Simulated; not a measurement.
# Si4Os4I2, a composed functional: a self-consistent calculation at fixed positions

Program: an electronic-structure code (development build), plane waves with its own PAW datasets. The cell is a known structure type with other elements put in, at an estimated volume. It was generated, and needn't be a real material.

## Input

Lengths are in Å, energies in eV and positions fractional. Keys for the starting density, mixing and convergence are left out.

```yaml
crystal:
  lattice:
    - [5.3845685, 3.33255098, 0.0]
    - [5.3845685, -3.33255098, 0.0]
    - [0.0, 0.0, -5.88813477]
  atoms:
    - { symbol: Si, position: [0.3272, 0.0254, 0.7102] }
    - { symbol: Si, position: [0.6728, 0.9746, 0.2102] }
    - { symbol: Si, position: [0.9746, 0.6728, 0.7102] }
    - { symbol: Si, position: [0.0254, 0.3272, 0.2102] }
    - { symbol: Os, position: [0.339, 0.097, 0.358] }
    - { symbol: Os, position: [0.661, 0.903, 0.858] }
    - { symbol: Os, position: [0.903, 0.661, 0.358] }
    - { symbol: Os, position: [0.097, 0.339, 0.858] }
    - { symbol: I, position: [0.214, 0.786, 0.77] }
    - { symbol: I, position: [0.786, 0.214, 0.27] }
kpoints:
  mp_grid: { grid: [3, 3, 3], shift: [0.0, 0.0, 0.0] }
magnetization:
  spin_polarized: false
scf:
  occupations: { method: fermi_dirac, width: 0.0634 }
  lower_state_search: "off"
hamiltonian:
  pseudopotentials: { kind: paw }
  xc: { exchange: r2scan, correlation: pbe }
basis:
  ecutwfc: 500
```

## Result

- Free energy: -63161.5099 eV per cell, -6316.1510 eV per atom (its zero depends on the PAW datasets)
- Energy extrapolated to zero smearing: -63161.4596 eV per cell
- Valence electrons: 114
- k-points at the start of the run: 8
- Spin: not polarised

Electrons near each atom are the smooth valence density's integral over a sphere (radii in Å: Si 1.40, Os 1.40, I 1.40). The spheres may overlap, only waves up to 11 Å⁻¹ are summed, and the values aren't ionic charges.

| Atom | Electrons |
|---|---|
| Si 1 | 6.06 |
| Si 2 | 6.06 |
| Si 3 | 6.06 |
| Si 4 | 6.06 |
| Os 5 | 15.53 |
| Os 6 | 15.53 |
| Os 7 | 15.53 |
| Os 8 | 15.53 |
| I 9 | 15.86 |
| I 10 | 15.86 |

Long-wave Fourier components of the smooth valence density, as its integral over the cell times exp(-iG·r), in electrons:

| h k l | d, Å | Re | Im |
|---|---|---|---|
| 0 1 0 | 5.668 | 17.1 | 0.00 |
| 1 0 0 | 5.668 | 17.1 | 0.00 |
| 1 1 0 | 5.385 | -27.7 | 0.00 |
| 0 1 1 | 4.083 | -21.9 | -1.73 |
| 0 1 -1 | 4.083 | 21.9 | -1.73 |
| 1 0 1 | 4.083 | 21.9 | 1.73 |
| 1 0 -1 | 4.083 | -21.9 | 1.73 |
| 1 -1 0 | 3.333 | -19.3 | 0.00 |
| 1 2 0 | 3.160 | -14.2 | 0.00 |
| 2 1 0 | 3.160 | -14.2 | 0.00 |
| 0 0 2 | 2.944 | -30.7 | 38.1 |
| 1 -1 1 | 2.900 | -15.1 | 22.3 |
| 1 -1 -1 | 2.900 | 15.1 | 22.3 |
| 0 2 0 | 2.834 | -18.2 | 0.00 |

This state isn't known to be the ground state.
